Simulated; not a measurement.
# InLu2ScN, PBE: a self-consistent calculation at fixed positions

Program: an electronic-structure code (development build), plane waves with its own PAW datasets. The cell is a crystal's, with a point defect. It was generated, and needn't be a real material.

## Input

Lengths are in Å, energies in eV and positions fractional. Keys for the starting density, mixing and convergence are left out.

```yaml
crystal:
  lattice:
    - [4.486813, -0.044381, 0.022036]
    - [-0.044381, 4.394259, 0.009218]
    - [0.022036, 0.009218, 4.477974]
  atoms:
    - { symbol: In, position: [0.015842, 0.994218, 0.021112] }
    - { symbol: Lu, position: [0.493614, 0.502925, 0.004463] }
    - { symbol: Lu, position: [0.984087, 0.504393, 0.527671] }
    - { symbol: Sc, position: [0.465964, 0.01625, 0.506513] }
    - { symbol: "N", position: [0.492143, 0.48684, 0.504285] }
kpoints:
  mp_grid: { grid: [4, 4, 4], shift: [0.0, 0.5, 0.5] }
magnetization:
  spin_polarized: false
scf:
  occupations: { method: fermi_dirac }
  lower_state_search: "off"
hamiltonian:
  pseudopotentials: { kind: paw }
  xc: pbe
basis:
  ecutwfc: 420
```

## Result

- Free energy: -37586.9494 eV per cell, -7517.3899 eV per atom (its zero depends on the PAW datasets)
- Energy extrapolated to zero smearing: -37586.9180 eV per cell
- Valence electrons: 79
- k-points at the start of the run: 32
- Spin: not polarised

Electrons near each atom are the smooth valence density's integral over a sphere (radii in Å: In 1.40, Lu 1.40, Sc 1.40, N 1.02). The spheres may overlap, only waves up to 11 Å⁻¹ are summed, and the values aren't ionic charges.

| Atom | Electrons |
|---|---|
| In 1 | 11.77 |
| Lu 2 | 23.21 |
| Lu 3 | 23.21 |
| Sc 4 | 9.89 |
| N 5 | 5.05 |

Long-wave Fourier components of the smooth valence density, as its integral over the cell times exp(-iG·r), in electrons:

| h k l | d, Å | Re | Im |
|---|---|---|---|
| 1 0 0 | 4.486 | -2.49 | -1.76 |
| 0 0 1 | 4.478 | -2.33 | 2.13 |
| 0 1 0 | 4.394 | -27.2 | 0.11 |
| 1 0 1 | 3.185 | -17.6 | 0.48 |
| 1 -1 0 | 3.171 | 5.34 | -4.50 |
| 1 0 -1 | 3.154 | -16.8 | -3.79 |
| 0 1 1 | 3.143 | 4.60 | -2.32 |
| 0 1 -1 | 3.129 | 4.59 | 4.53 |
| 1 1 0 | 3.108 | 4.91 | -1.63 |
| 1 -1 1 | 2.592 | 39.8 | -0.27 |
| 1 -1 -1 | 2.583 | 39.1 | 7.92 |
| 1 1 1 | 2.565 | 39.8 | -2.86 |
| 1 1 -1 | 2.541 | 39.1 | 5.31 |
| 2 0 0 | 2.243 | 39.9 | 5.01 |

This state isn't known to be the ground state.
